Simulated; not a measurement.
# BaTiS3, LC-ωPBE: a self-consistent calculation at fixed positions

Program: an electronic-structure code (development build), plane waves with its own PAW datasets. The cell is a known structure type with other elements put in, at an estimated volume. It was generated, and needn't be a real material.

## Input

Lengths are in Å, energies in eV and positions fractional. Keys for the starting density, mixing and convergence are left out.

```yaml
crystal:
  lattice:
    - [4.63386379, 0.0, 0.0]
    - [0.0, 4.63386379, 0.0]
    - [0.0, 0.0, 4.65494919]
  atoms:
    - { symbol: Ba, position: [0.0, 0.0, 0.0], spin: 0.0 }
    - { symbol: Ti, position: [0.5, 0.5, 0.482], spin: 1.0 }
    - { symbol: S, position: [0.5, 0.5, 0.016], spin: 0.0 }
    - { symbol: S, position: [0.5, 0.0, 0.515], spin: 0.0 }
    - { symbol: S, position: [0.0, 0.5, 0.515], spin: 0.0 }
kpoints:
  mp_grid: { grid: [4, 4, 4], shift: [0, 0, 0] }
magnetization:
  spin_polarized: true
scf:
  occupations: { method: methfessel_paxton, width: 0.0732 }
hamiltonian:
  pseudopotentials: { kind: paw }
  xc: lc_wpbe
basis:
  ecutwfc: 420
```

## Result

- Free energy: -11165.3796 eV per cell, -2233.0759 eV per atom (its zero depends on the PAW datasets)
- Energy extrapolated to zero smearing: -11165.3796 eV per cell
- Valence electrons: 40
- k-points at the start of the run: 18
- Spin: collinear, with every site's spin moment under 0.01 μB

Electrons near each atom are the smooth valence density's integral over a sphere (radii in Å: Ba 1.40, Ti 1.40, S 1.32). The spheres may overlap, only waves up to 11 Å⁻¹ are summed, and the values aren't ionic charges.

| Atom | Electrons |
|---|---|
| Ba 1 | 7.33 |
| Ti 2 | 11.31 |
| S 3 | 5.60 |
| S 4 | 5.59 |
| S 5 | 5.59 |

Long-wave Fourier components of the smooth valence density, as its integral over the cell times exp(-iG·r), in electrons:

| h k l | d, Å | Re | Im |
|---|---|---|---|
| 0 0 1 | 4.655 | -7.55 | -0.71 |
| 0 1 0 | 4.634 | -7.57 | 0.00 |
| 1 0 0 | 4.634 | -7.57 | 0.00 |
| 0 1 1 | 3.284 | 8.39 | 1.24 |
| 0 1 -1 | 3.284 | 8.39 | -1.24 |
| 1 0 1 | 3.284 | 8.39 | 1.24 |
| 1 0 -1 | 3.284 | 8.39 | -1.24 |
| 1 1 0 | 3.277 | 8.39 | 0.00 |
| 1 -1 0 | 3.277 | 8.39 | 0.00 |
| 1 1 1 | 2.679 | 2.75 | -1.42 |
| 1 1 -1 | 2.679 | 2.75 | 1.42 |
| 1 -1 1 | 2.679 | 2.75 | -1.42 |
| 1 -1 -1 | 2.679 | 2.75 | 1.42 |
| 0 0 2 | 2.328 | 11.6 | 0.35 |

This state isn't known to be the ground state. A hybrid can settle in a wrong state on a partly filled d or f shell, so these values are doubtful.
